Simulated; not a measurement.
# Mn2Sr2Tl4, r2SCAN: a self-consistent calculation at fixed positions

Program: an electronic-structure code (development build), plane waves with its own PAW datasets. The cell is a known structure type with other elements put in, at an estimated volume. It was generated, and needn't be a real material.

## Input

Lengths are in Å, energies in eV and positions fractional. Keys for the starting density, mixing and convergence are left out.

```yaml
crystal:
  lattice:
    - [0.0, 4.534942, 0.0]
    - [4.534942, 0.0, 0.0]
    - [2.267471, 2.267471, -11.451224]
  atoms:
    - { symbol: Mn, position: [0.75, 0.25, 0.5] }
    - { symbol: Mn, position: [0.25, 0.75, 0.5] }
    - { symbol: Sr, position: [0.1143, 0.1143, 0.7714] }
    - { symbol: Sr, position: [0.8857, 0.8857, 0.2286] }
    - { symbol: Tl, position: [0.3265, 0.3265, 0.347] }
    - { symbol: Tl, position: [0.6735, 0.6735, 0.653] }
    - { symbol: Tl, position: [0.5, 0.0, 0.0] }
    - { symbol: Tl, position: [0.0, 0.5, 0.0] }
kpoints:
  mp_grid: { grid: [4, 4, 2], shift: [0.0, 0.0, 0.0] }
magnetization:
  spin_polarized: false
scf:
  occupations: { method: gaussian, width: 0.1688 }
  lower_state_search: "off"
hamiltonian:
  pseudopotentials: { kind: paw }
  xc: r2scan
basis:
  ecutwfc: 500
```

## Result

- Free energy: -60747.4601 eV per cell, -7593.4325 eV per atom (its zero depends on the PAW datasets)
- Energy extrapolated to zero smearing: -60747.3456 eV per cell
- Valence electrons: 102
- k-points at the start of the run: 14
- Spin: not polarised

Electrons near each atom are the smooth valence density's integral over a sphere (radii in Å: Mn 1.40, Sr 1.40, Tl 1.40). The spheres may overlap, only waves up to 11 Å⁻¹ are summed, and the values aren't ionic charges.

| Atom | Electrons |
|---|---|
| Mn 1 | 13.99 |
| Mn 2 | 13.99 |
| Sr 3 | 7.99 |
| Sr 4 | 7.99 |
| Tl 5 | 11.39 |
| Tl 6 | 11.39 |
| Tl 7 | 11.32 |
| Tl 8 | 11.32 |

Long-wave Fourier components of the smooth valence density, as its integral over the cell times exp(-iG·r), in electrons:

| h k l | d, Å | Re | Im |
|---|---|---|---|
| 0 0 1 | 11.451 | -16.1 | 0.00 |
| 0 0 2 | 5.726 | 26.1 | 0.00 |
| 0 1 0 | 4.449 | 1.02 | 0.00 |
| 0 1 1 | 4.449 | 1.02 | 0.00 |
| 1 0 0 | 4.449 | 1.02 | 0.00 |
| 1 0 1 | 4.449 | 1.02 | 0.00 |
| 0 1 2 | 3.899 | 10.8 | 0.00 |
| 0 1 -1 | 3.899 | 10.8 | 0.00 |
| 1 0 2 | 3.899 | 10.8 | 0.00 |
| 1 0 -1 | 3.899 | 10.8 | 0.00 |
| 0 0 3 | 3.817 | 5.92 | 0.00 |
| 0 1 3 | 3.223 | -18.8 | 0.00 |
| 0 1 -2 | 3.223 | -18.8 | 0.00 |
| 1 0 3 | 3.223 | -18.8 | 0.00 |

This state isn't known to be the ground state.
